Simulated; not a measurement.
# O6Nd2Ni2, r2SCAN +U: a self-consistent calculation at fixed positions

Program: an electronic-structure code (development build), plane waves with its own PAW datasets. The cell is a known structure type with other elements put in, at an estimated volume. It was generated, and needn't be a real material.

## Input

Lengths are in Å, energies in eV and positions fractional. Keys for the starting density, mixing and convergence are left out.

```yaml
crystal:
  lattice:
    - [2.665676, 1.539033, 4.325643]
    - [-2.665676, 1.539033, 4.325643]
    - [0.0, -3.078057, 4.325643]
  atoms:
    - { symbol: O, position: [0.7943, 0.7057, 0.25] }
    - { symbol: O, position: [0.25, 0.7943, 0.7057] }
    - { symbol: O, position: [0.7057, 0.25, 0.7943] }
    - { symbol: O, position: [0.2057, 0.2943, 0.75] }
    - { symbol: O, position: [0.75, 0.2057, 0.2943] }
    - { symbol: O, position: [0.2943, 0.75, 0.2057] }
    - { symbol: Nd, position: [0.25, 0.25, 0.25], spin: 3.0 }
    - { symbol: Nd, position: [0.75, 0.75, 0.75], spin: 3.0 }
    - { symbol: Ni, position: [0.0, 0.0, 0.0], spin: 2.0 }
    - { symbol: Ni, position: [0.5, 0.5, 0.5], spin: 2.0 }
kpoints:
  mp_grid: { grid: [4, 4, 4], shift: [0.0, 0.0, 0.0] }
magnetization:
  spin_polarized: true
scf:
  occupations: { method: fermi_dirac }
hamiltonian:
  pseudopotentials: { kind: paw }
  xc: r2scan
  hubbard:
    projectors: all-electron-ortho-atomic
    sites:
      - { species: Nd, l: f, u_eff: 2.46 }
      - { species: Ni, l: d, u_eff: 4.39 }
      - { species: O, l: p, u_eff: 0.0 }
    v: [{ species: [Nd, O], l: [f, p], v: 1.22, r_cut: 2.915 }]
basis:
  ecutwfc: 500
```

## Result

- Free energy: -29798.1489 eV per cell, -2979.8149 eV per atom (its zero depends on the PAW datasets)
- Energy extrapolated to zero smearing: -29798.1212 eV per cell
- Valence electrons: 100
- k-points at the start of the run: 13
- Spin: collinear
- Total spin moment of the cell: about 8.0 μB

Electrons near each atom are the smooth valence density's integral over a sphere (radii in Å: O 0.95, Nd 1.40, Ni 1.38). The spheres may overlap, only waves up to 11 Å⁻¹ are summed, and the values aren't ionic charges. The spin moments are the program's own, from other spheres that don't overlap.

| Atom | Electrons | Spin moment, μB |
|---|---|---|
| O 1 | 5.76 | -0.12 |
| O 2 | 5.76 | -0.12 |
| O 3 | 5.76 | -0.12 |
| O 4 | 5.76 | -0.12 |
| O 5 | 5.76 | -0.12 |
| O 6 | 5.76 | -0.12 |
| Nd 7 | 11.42 | 2.93 |
| Nd 8 | 11.42 | 2.93 |
| Ni 9 | 18.90 | 1.27 |
| Ni 10 | 18.90 | 1.27 |

Long-wave Fourier components of the smooth valence density, as the integral over the cell of the density times exp(-iG·r), in electrons:

| h k l | d, Å | Re | Im |
|---|---|---|---|
| 1 1 0 | 3.762 | 22.1 | 0.00 |
| 1 0 1 | 3.762 | 22.1 | 0.00 |
| 0 1 1 | 3.762 | 22.1 | 0.00 |
| 0 1 -1 | 2.666 | 27.4 | 0.00 |
| 1 0 -1 | 2.666 | 27.4 | 0.00 |
| 1 -1 0 | 2.666 | 27.4 | 0.00 |
| 1 2 1 | 2.655 | 28.5 | 0.00 |
| 2 1 1 | 2.655 | 28.5 | 0.00 |
| 1 1 2 | 2.655 | 28.5 | 0.00 |
| 2 1 0 | 2.269 | -7.75 | 0.00 |
| 1 2 0 | 2.269 | 7.75 | 0.00 |
| 2 0 1 | 2.269 | 7.75 | 0.00 |
| 0 1 2 | 2.269 | 7.75 | 0.00 |
| 0 2 1 | 2.269 | -7.75 | 0.00 |

This state isn't known to be the ground state. An open f shell has many self-consistent states, and a run often ends in a higher one.
